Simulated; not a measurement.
# Fe2B2O6, r2SCAN: a self-consistent calculation at fixed positions

Program: an electronic-structure code (development build), plane waves with its own PAW datasets. The cell is strained, with displaced atoms. It was generated, and needn't be a real material.

## Input

Lengths are in Å, energies in eV and positions fractional. Keys for the starting density, mixing and convergence are left out.

```yaml
crystal:
  lattice:
    - [4.664415, -0.013115, -0.025506]
    - [-2.343565, 3.879397, -0.041258]
    - [-0.019056, -2.646998, 4.703866]
  atoms:
    - { symbol: Fe, position: [0.009756, 0.98382, 0.999311] }
    - { symbol: Fe, position: [0.472562, 0.004376, 0.500169] }
    - { symbol: B, position: [0.268031, 0.49514, 0.767555] }
    - { symbol: B, position: [0.740545, 0.447915, 0.242634] }
    - { symbol: O, position: [0.555688, 0.516604, 0.759547] }
    - { symbol: O, position: [0.248993, 0.78592, 0.731764] }
    - { symbol: O, position: [0.932281, 0.195008, 0.752912] }
    - { symbol: O, position: [0.440404, 0.518229, 0.256404] }
    - { symbol: O, position: [0.722205, 0.157251, 0.197153] }
    - { symbol: O, position: [0.016661, 0.762823, 0.250376] }
kpoints:
  mp_grid: { grid: [5, 5, 4], shift: [0.5, 0.5, 0.0] }
magnetization:
  spin_polarized: false
scf:
  occupations: { method: fermi_dirac, width: 0.0102 }
  lower_state_search: "off"
hamiltonian:
  pseudopotentials: { kind: paw }
  xc: r2scan
basis:
  ecutwfc: 500
```

## Result

- Free energy: -12696.4545 eV per cell, -1269.6455 eV per atom (its zero depends on the PAW datasets)
- Energy extrapolated to zero smearing: -12696.4523 eV per cell
- Valence electrons: 74
- k-points at the start of the run: 51
- Spin: not polarised

Electrons near each atom are the smooth valence density's integral over a sphere (radii in Å: Fe 1.40, B 1.15, O 0.95). The spheres may overlap, only waves up to 11 Å⁻¹ are summed, and the values aren't ionic charges.

| Atom | Electrons |
|---|---|
| Fe 1 | 16.19 |
| Fe 2 | 16.22 |
| B 3 | 5.21 |
| B 4 | 5.90 |
| O 5 | 6.01 |
| O 6 | 5.84 |
| O 7 | 5.83 |
| O 8 | 5.75 |
| O 9 | 6.08 |
| O 10 | 5.96 |

Long-wave Fourier components of the smooth valence density, as the integral over the cell of the density times exp(-iG·r), in electrons:

| h k l | d, Å | Re | Im |
|---|---|---|---|
| 0 0 1 | 4.666 | 1.62 | 0.29 |
| 1 -1 0 | 3.846 | -0.87 | -2.54 |
| 1 0 0 | 3.808 | -0.70 | -1.54 |
| 0 1 -1 | 3.759 | -0.10 | -0.28 |
| 1 0 -1 | 3.499 | 17.5 | 3.27 |
| 1 -1 1 | 3.484 | 17.0 | 1.52 |
| 0 1 0 | 3.349 | 17.4 | 2.34 |
| 0 1 -2 | 2.633 | 27.5 | 1.21 |
| 1 -1 -1 | 2.629 | 24.4 | 0.76 |
| 1 0 1 | 2.599 | 24.9 | 3.30 |
| 0 0 2 | 2.333 | -3.36 | -2.11 |
| 2 -1 0 | 2.332 | 10.2 | -0.22 |
| 1 0 -2 | 2.317 | -0.97 | -2.58 |
| 1 -1 2 | 2.300 | 0.31 | -0.84 |

This state isn't known to be the ground state. Spin polarisation was switched off, and a magnetic state may lie much lower.
